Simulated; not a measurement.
# Ti2Cs2H4O8, RPBE: a self-consistent calculation at fixed positions

Program: an electronic-structure code (development build), plane waves with its own PAW datasets. The cell is a known structure type with other elements put in, then strained and with its atoms displaced. It was generated, and needn't be a real material.

## Input

Lengths are in Å, energies in eV and positions fractional. Keys for the starting density, mixing and convergence are left out.

```yaml
crystal:
  lattice:
    - [0.039373, 5.473298, 3.91963]
    - [0.005508, -5.453811, 3.892137]
    - [5.690199, 0.007819, -3.873047]
  atoms:
    - { symbol: Ti, position: [0.007868, 0.999784, 0.996573] }
    - { symbol: Ti, position: [0.737607, 0.247159, 0.487514] }
    - { symbol: Cs, position: [0.482706, 0.486414, 0.996001] }
    - { symbol: Cs, position: [0.241998, 0.736714, 0.503895] }
    - { symbol: H, position: [0.010028, 0.647255, 0.914989] }
    - { symbol: H, position: [0.737912, 0.095547, 0.090858] }
    - { symbol: H, position: [0.839111, 0.977921, 0.582322] }
    - { symbol: H, position: [0.398812, 0.254806, 0.416676] }
    - { symbol: O, position: [0.232251, 0.274511, 0.240451] }
    - { symbol: O, position: [0.02772, 0.984136, 0.761237] }
    - { symbol: O, position: [0.7313, 0.270283, 0.257953] }
    - { symbol: O, position: [0.040564, 0.467712, 0.745189] }
    - { symbol: O, position: [0.018598, 0.78379, 0.05963] }
    - { symbol: O, position: [0.74101, 0.958378, 0.928738] }
    - { symbol: O, position: [0.72009, 0.98623, 0.447039] }
    - { symbol: O, position: [0.520942, 0.28109, 0.556799] }
kpoints:
  mp_grid: { grid: [3, 3, 3], shift: [0.0, 0.0, 0.0] }
magnetization:
  spin_polarized: false
scf:
  occupations: { method: fermi_dirac, width: 0.0532 }
  lower_state_search: "off"
hamiltonian:
  pseudopotentials: { kind: paw }
  xc: rpbe
basis:
  ecutwfc: 420
```

## Result

- Free energy: -20988.6273 eV per cell, -1311.7892 eV per atom (its zero depends on the PAW datasets)
- Energy extrapolated to zero smearing: -20988.5262 eV per cell
- Valence electrons: 94
- k-points at the start of the run: 14
- Spin: not polarised

Electrons near each atom are the smooth valence density's integral over a sphere (radii in Å: Ti 1.40, Cs 1.40, H 0.66, O 0.95). The spheres may overlap, only waves up to 11 Å⁻¹ are summed, and the values aren't ionic charges.

| Atom | Electrons |
|---|---|
| Ti 1 | 14.74 |
| Ti 2 | 14.01 |
| Cs 3 | 6.73 |
| Cs 4 | 6.72 |
| H 5 | 0.85 |
| H 6 | 0.71 |
| H 7 | 0.92 |
| H 8 | 1.13 |
| O 9 | 5.66 |
| O 10 | 5.78 |
| O 11 | 5.82 |
| O 12 | 5.57 |
| O 13 | 5.91 |
| O 14 | 5.91 |
| O 15 | 5.98 |
| O 16 | 5.96 |

Long-wave Fourier components of the smooth valence density, as its integral over the cell times exp(-iG·r), in electrons:

| h k l | d, Å | Re | Im |
|---|---|---|---|
| 0 0 1 | 5.712 | 0.01 | 0.24 |
| 1 0 0 | 5.594 | 13.3 | 12.2 |
| 0 1 0 | 5.557 | 13.9 | -14.5 |
| 1 0 -1 | 5.533 | 14.2 | -14.7 |
| 0 1 -1 | 5.530 | 14.7 | 13.8 |
| 1 -1 0 | 5.463 | 1.86 | 0.23 |
| 1 -1 1 | 3.960 | 26.5 | 1.59 |
| 1 -1 -1 | 3.936 | 29.2 | -2.08 |
| 1 1 -1 | 3.906 | 0.00 | -0.75 |
| 1 0 1 | 3.287 | 16.7 | 0.49 |
| 0 1 1 | 3.273 | -1.46 | 15.1 |
| 0 1 -2 | 3.256 | 12.4 | -0.23 |
| 1 0 -2 | 3.250 | 1.53 | 13.0 |
| 1 1 0 | 3.241 | 22.4 | 21.5 |

This state isn't known to be the ground state.
